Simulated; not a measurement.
# Cu2Sc2O4, r2SCAN +U: a self-consistent calculation at fixed positions

Program: an electronic-structure code (development build), plane waves with its own PAW datasets. The cell matches entry 4000157 of the Crystallography Open Database, at 1.018 times its volume per atom.

## Input

Lengths are in Å, energies in eV and positions fractional. Keys for the starting density, mixing and convergence are left out.

```yaml
crystal:
  lattice:
    - [3.23492345, 0.0, 0.0]
    - [-1.61746173, 2.8015284, 0.0]
    - [0.0, 0.0, 11.47506193]
  atoms:
    - { symbol: Cu, position: [0.3333, 0.6667, 0.25] }
    - { symbol: Cu, position: [0.6666, 0.3333, 0.75] }
    - { symbol: Sc, position: [0.0, 0.0, 0.0] }
    - { symbol: Sc, position: [0.0, 0.0, 0.5] }
    - { symbol: O, position: [0.3333, 0.6667, 0.08941] }
    - { symbol: O, position: [0.6666, 0.3333, 0.58941] }
    - { symbol: O, position: [0.3333, 0.6667, 0.41059] }
    - { symbol: O, position: [0.6667, 0.3334, 0.91059] }
kpoints:
  mp_grid: { grid: [6, 6, 2], shift: [0.0, 0.0, 0.5] }
magnetization:
  spin_polarized: true
scf:
  occupations: { method: fermi_dirac }
hamiltonian:
  pseudopotentials: { kind: paw }
  xc: r2scan
  hubbard:
    projectors: all-electron-ortho-atomic
    sites: [{ species: Cu, l: d, u_eff: 3.81 }]
basis:
  ecutwfc: 500
```

## Result

- Free energy: -19827.3090 eV per cell, -2478.4136 eV per atom (its zero depends on the PAW datasets)
- Energy extrapolated to zero smearing: -19827.3090 eV per cell
- Valence electrons: 84
- k-points at the start of the run: 36
- Spin: collinear, with every site's spin moment under 0.01 μB

Electrons near each atom are the smooth valence density's integral over a sphere (radii in Å: Cu 1.40, Sc 1.40, O 0.95). The spheres may overlap, only waves up to 11 Å⁻¹ are summed, and the values aren't ionic charges.

| Atom | Electrons |
|---|---|
| Cu 1 | 18.97 |
| Cu 2 | 18.97 |
| Sc 3 | 9.86 |
| Sc 4 | 9.86 |
| O 5 | 5.79 |
| O 6 | 5.79 |
| O 7 | 5.79 |
| O 8 | 5.79 |

Long-wave Fourier components of the smooth valence density, as its integral over the cell times exp(-iG·r), in electrons:

| h k l | d, Å | Re | Im |
|---|---|---|---|
| 0 0 2 | 5.737 | -7.13 | 0.00 |
| 0 0 4 | 2.869 | 29.8 | 0.00 |
| 0 1 0 | 2.801 | -11.0 | 0.00 |
| 1 -1 0 | 2.801 | -11.0 | -0.01 |
| 1 0 0 | 2.801 | -11.0 | -0.01 |
| 0 1 1 | 2.722 | 31.9 | 0.00 |
| 0 1 -1 | 2.722 | -31.9 | 0.00 |
| 1 -1 1 | 2.722 | 31.9 | 0.01 |
| 1 -1 -1 | 2.722 | -31.9 | -0.01 |
| 1 0 1 | 2.722 | -31.9 | -0.01 |
| 1 0 -1 | 2.722 | 31.9 | 0.01 |
| 0 1 2 | 2.518 | 20.6 | 0.00 |
| 0 1 -2 | 2.518 | 20.6 | 0.00 |
| 1 -1 2 | 2.518 | 20.6 | 0.00 |

This state isn't known to be the ground state.
